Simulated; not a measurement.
# Lu2K2Se2, r2SCAN: a self-consistent calculation at fixed positions

Program: an electronic-structure code (development build), plane waves with its own PAW datasets. The cell is a known structure type with other elements put in, at an estimated volume. It was generated, and needn't be a real material.

## Input

Lengths are in Å, energies in eV and positions fractional. Keys for the starting density, mixing and convergence are left out.

```yaml
crystal:
  lattice:
    - [4.751228, 0.0, 0.0]
    - [0.0, 4.751228, 0.0]
    - [0.0, 0.0, 7.616481]
  atoms:
    - { symbol: Lu, position: [0.75, 0.25, 0.0] }
    - { symbol: Lu, position: [0.25, 0.75, 0.0] }
    - { symbol: K, position: [0.25, 0.25, 0.6453] }
    - { symbol: K, position: [0.75, 0.75, 0.3547] }
    - { symbol: Se, position: [0.25, 0.25, 0.1996] }
    - { symbol: Se, position: [0.75, 0.75, 0.8004] }
kpoints:
  mp_grid: { grid: [4, 4, 3], shift: [0.5, 0.5, 0.5] }
magnetization:
  spin_polarized: false
scf:
  occupations: { method: methfessel_paxton, width: 0.0571 }
  lower_state_search: "off"
hamiltonian:
  pseudopotentials: { kind: paw }
  xc: r2scan
basis:
  ecutwfc: 500
```

## Result

- Free energy: -43533.2298 eV per cell, -7255.5383 eV per atom (its zero depends on the PAW datasets)
- Energy extrapolated to zero smearing: -43533.2292 eV per cell
- Valence electrons: 100
- k-points at the start of the run: 6
- Spin: not polarised

Electrons near each atom are the smooth valence density's integral over a sphere (radii in Å: Lu 1.40, K 1.40, Se 1.40). The spheres may overlap, only waves up to 11 Å⁻¹ are summed, and the values aren't ionic charges.

| Atom | Electrons |
|---|---|
| Lu 1 | 23.00 |
| Lu 2 | 23.00 |
| K 3 | 7.89 |
| K 4 | 7.89 |
| Se 5 | 15.17 |
| Se 6 | 15.17 |

Long-wave Fourier components of the smooth valence density, as its integral over the cell times exp(-iG·r), in electrons:

| h k l | d, Å | Re | Im |
|---|---|---|---|
| 0 0 1 | 7.617 | 46.3 | 0.00 |
| 0 1 1 | 4.031 | -14.4 | 0.00 |
| 0 1 -1 | 4.031 | 14.4 | 0.00 |
| 1 0 1 | 4.031 | -14.4 | 0.00 |
| 1 0 -1 | 4.031 | 14.4 | 0.00 |
| 0 0 2 | 3.808 | 15.7 | 0.00 |
| 1 1 0 | 3.360 | 1.76 | 0.00 |
| 1 -1 0 | 3.360 | -1.76 | 0.00 |
| 1 1 1 | 3.074 | 34.3 | 0.00 |
| 1 1 -1 | 3.074 | 34.3 | 0.00 |
| 1 -1 1 | 3.074 | -34.3 | 0.00 |
| 1 -1 -1 | 3.074 | -34.3 | 0.00 |
| 0 1 2 | 2.971 | -22.3 | 0.00 |
| 0 1 -2 | 2.971 | 22.3 | 0.00 |

This state isn't known to be the ground state.
